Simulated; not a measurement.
# CoFe, PBE with spin-orbit coupling: a self-consistent calculation at fixed positions

Program: an electronic-structure code (development build), plane waves with its own PAW datasets. The cell is a known structure type with other elements put in, at an estimated volume, with no exact symmetry. It was generated, and needn't be a real material.

## Input

Lengths are in Å, energies in eV and positions fractional. Keys for the starting density, mixing and convergence are left out.

```yaml
crystal:
  lattice:
    - [2.73462829, -0.02582418, -0.11728645]
    - [0.05459057, 2.86899202, -0.01296066]
    - [0.002073, -0.08410088, 2.74436429]
  atoms:
    - { symbol: Co, position: [0.970424033, 0.007508812, 0.009842256], spin: 2.63, spin_axis: [0.60754, -0.57727, -0.54557] }
    - { symbol: Fe, position: [0.525297292, 0.465286465, 0.498897092], spin: 3.51, spin_axis: [-0.28194, -0.86074, -0.42385] }
kpoints:
  mp_grid: { grid: [7, 6, 7], shift: [0.5, 0.0, 0.5] }
magnetization:
  noncollinear: true
  spin_orbit: true
scf:
  occupations: { method: methfessel_paxton, width: 0.0627 }
hamiltonian:
  pseudopotentials: { kind: paw_fr }
  xc: pbe
basis:
  ecutwfc: 420
```

## Result

The moments were held by a constraint that the input above leaves out: spin_locking {"lock_directions": true}.

- Free energy: -9606.6315 eV per cell, -4803.3158 eV per atom (its zero depends on the PAW datasets)
- Energy extrapolated to zero smearing: -9606.6315 eV per cell
- Valence electrons: 33
- k-points at the start of the run: 294
- Spin: spinor wavefunctions
- Total spin moment of the cell: about (0.2, -3.0, -1.9) μB

Electrons near each atom are the smooth valence density's integral over a sphere (radii in Å: Co 1.39, Fe 1.40). The spheres may overlap, only waves up to 11 Å⁻¹ are summed, and the values aren't ionic charges. The spin moments are the program's own, under a smooth weight round each atom that overlaps its neighbours', so an atom can show some of a neighbour's spin and they needn't add up to the total.

| Atom | Electrons | Spin moment (x, y, z), μB |
|---|---|---|
| Co 1 | 17.18 | 0.89, -0.96, -0.87 |
| Fe 2 | 16.16 | -0.66, -2.10, -1.04 |

Long-wave Fourier components of the smooth valence density, as its integral over the cell times exp(-iG·r), in electrons:

| h k l | d, Å | Re | Im |
|---|---|---|---|
| 0 1 0 | 2.868 | 1.42 | -3.01 |
| 0 0 1 | 2.742 | 1.15 | -0.82 |
| 1 0 0 | 2.735 | 1.10 | 3.94 |
| 0 1 -1 | 2.017 | 17.8 | 1.91 |
| 1 1 0 | 1.987 | 17.7 | 1.80 |
| 1 0 -1 | 1.978 | 17.3 | 0.95 |
| 1 -1 0 | 1.971 | 16.8 | -0.86 |
| 0 1 1 | 1.948 | 17.2 | 0.80 |
| 1 0 1 | 1.897 | 16.8 | -0.07 |
| 1 1 -1 | 1.652 | 0.99 | 1.22 |
| 1 -1 -1 | 1.605 | 1.29 | 4.66 |
| 1 -1 1 | 1.596 | 1.47 | 3.63 |
| 1 1 1 | 1.569 | 1.13 | 0.15 |
| 0 2 0 | 1.434 | 11.6 | 1.70 |
